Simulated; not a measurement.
# Ru2Si2Gd, r2SCAN +U: a self-consistent calculation at fixed positions

Program: an electronic-structure code (development build), plane waves with its own PAW datasets. The cell is a known structure type with other elements put in, at an estimated volume. It was generated, and needn't be a real material.

## Input

Lengths are in Å, energies in eV and positions fractional. Keys for the starting density, mixing and convergence are left out.

```yaml
crystal:
  lattice:
    - [0.0, 4.17435, 0.0]
    - [4.17435, 0.0, 0.0]
    - [2.087175, 2.087175, -4.884538]
  atoms:
    - { symbol: Ru, position: [0.75, 0.25, 0.5] }
    - { symbol: Ru, position: [0.25, 0.75, 0.5] }
    - { symbol: Si, position: [0.3684, 0.3684, 0.2632] }
    - { symbol: Si, position: [0.6316, 0.6316, 0.7368] }
    - { symbol: Gd, position: [0.0, 0.0, 0.0] }
kpoints:
  mp_grid: { grid: [5, 5, 4], shift: [0.0, 0.0, 0.0] }
magnetization:
  spin_polarized: false
scf:
  occupations: { method: fermi_dirac }
hamiltonian:
  pseudopotentials: { kind: paw }
  xc: r2scan
  hubbard:
    projectors: all-electron-ortho-atomic
    sites: [{ species: Gd, l: f, u_eff: 3.31 }]
basis:
  ecutwfc: 500
```

## Result

- Free energy: -22401.6695 eV per cell, -4480.3339 eV per atom (its zero depends on the PAW datasets)
- Energy extrapolated to zero smearing: -22401.6042 eV per cell
- Valence electrons: 58
- k-points at the start of the run: 51 (the crystal's symmetry wasn't imposed)
- Spin: not polarised

Electrons near each atom are the smooth valence density's integral over a sphere (radii in Å: Ru 1.40, Si 1.40, Gd 1.40). The spheres may overlap, only waves up to 11 Å⁻¹ are summed, and the values aren't ionic charges.

| Atom | Electrons |
|---|---|
| Ru 1 | 15.46 |
| Ru 2 | 15.46 |
| Si 3 | 3.92 |
| Si 4 | 3.92 |
| Gd 5 | 15.89 |

Eigenvalues of the Hubbard occupation matrices (for one spin):

- Gd 5 4f: 0.00 0.00 0.00 0.94 0.95 0.96 0.98

Long-wave Fourier components of the smooth valence density, as its integral over the cell times exp(-iG·r), in electrons:

| h k l | d, Å | Re | Im |
|---|---|---|---|
| 0 0 1 | 4.885 | -12.5 | 0.00 |
| 0 1 0 | 3.839 | 10.1 | 0.00 |
| 0 1 1 | 3.839 | 10.1 | 0.00 |
| 1 0 0 | 3.839 | 10.1 | 0.00 |
| 1 0 1 | 3.839 | 10.1 | 0.00 |
| 1 1 1 | 2.952 | -6.58 | 0.00 |
| 1 -1 0 | 2.952 | -6.58 | 0.00 |
| 0 1 2 | 2.567 | 10.2 | 0.00 |
| 0 1 -1 | 2.567 | 10.2 | 0.00 |
| 1 0 2 | 2.567 | 10.2 | 0.00 |
| 1 0 -1 | 2.567 | 10.2 | 0.00 |
| 1 1 0 | 2.526 | 25.0 | 0.00 |
| 1 1 2 | 2.526 | 25.0 | 0.00 |
| 1 -1 1 | 2.526 | 25.0 | 0.00 |

This state isn't known to be the ground state.
